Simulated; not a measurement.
# Si2Cl6, PBE: a self-consistent calculation at fixed positions

Program: an electronic-structure code (development build), plane waves with its own PAW datasets. The cell is a known structure type with other elements put in, at an estimated volume. It was generated, and needn't be a real material.

## Input

Lengths are in Å, energies in eV and positions fractional. Keys for the starting density, mixing and convergence are left out.

```yaml
crystal:
  lattice:
    - [3.104997, 5.378012, 0.0]
    - [-3.104997, 5.378012, 0.0]
    - [0.0, -3.585341, 5.78382]
  atoms:
    - { symbol: Si, position: [0.182, 0.182, 0.546] }
    - { symbol: Si, position: [0.818, 0.818, 0.454] }
    - { symbol: Cl, position: [0.422, 0.0785, 0.2415] }
    - { symbol: Cl, position: [0.741, 0.422, 0.2415] }
    - { symbol: Cl, position: [0.0785, 0.741, 0.2415] }
    - { symbol: Cl, position: [0.578, 0.9215, 0.7585] }
    - { symbol: Cl, position: [0.259, 0.578, 0.7585] }
    - { symbol: Cl, position: [0.9215, 0.259, 0.7585] }
kpoints:
  mp_grid: { grid: [4, 4, 3], shift: [0.5, 0.5, 0.5] }
magnetization:
  spin_polarized: false
scf:
  occupations: { method: cold, width: 0.0271 }
  lower_state_search: "off"
hamiltonian:
  pseudopotentials: { kind: paw }
  xc: pbe
basis:
  ecutwfc: 420
```

## Result

- Free energy: -7753.1308 eV per cell, -969.1413 eV per atom (its zero depends on the PAW datasets)
- Energy extrapolated to zero smearing: -7753.1310 eV per cell
- Valence electrons: 50
- k-points at the start of the run: 24
- Spin: not polarised

Electrons near each atom are the smooth valence density's integral over a sphere (radii in Å: Si 1.40, Cl 1.28). The spheres may overlap, only waves up to 11 Å⁻¹ are summed, and the values aren't ionic charges.

| Atom | Electrons |
|---|---|
| Si 1 | 2.89 |
| Si 2 | 2.89 |
| Cl 3 | 6.13 |
| Cl 4 | 6.13 |
| Cl 5 | 6.13 |
| Cl 6 | 6.13 |
| Cl 7 | 6.13 |
| Cl 8 | 6.13 |

Long-wave Fourier components of the smooth valence density, as its integral over the cell times exp(-iG·r), in electrons:

| h k l | d, Å | Re | Im |
|---|---|---|---|
| 0 0 1 | 5.784 | -3.18 | 0.00 |
| 0 1 0 | 5.137 | 1.27 | 0.00 |
| 1 0 0 | 5.137 | 1.27 | 0.00 |
| 1 1 -1 | 5.137 | 1.27 | 0.00 |
| 1 1 0 | 4.571 | -3.21 | 0.00 |
| 0 1 -1 | 4.571 | -3.21 | 0.00 |
| 1 0 -1 | 4.571 | -3.21 | 0.00 |
| 0 1 1 | 3.376 | 0.17 | 0.00 |
| 1 0 1 | 3.376 | 0.16 | 0.00 |
| 1 1 -2 | 3.376 | 0.17 | 0.00 |
| 1 2 -1 | 3.105 | -8.86 | 0.00 |
| 1 -1 0 | 3.105 | -8.86 | 0.00 |
| 2 1 -1 | 3.105 | -8.85 | 0.00 |
| 1 1 1 | 2.916 | 1.62 | 0.00 |

This state isn't known to be the ground state.
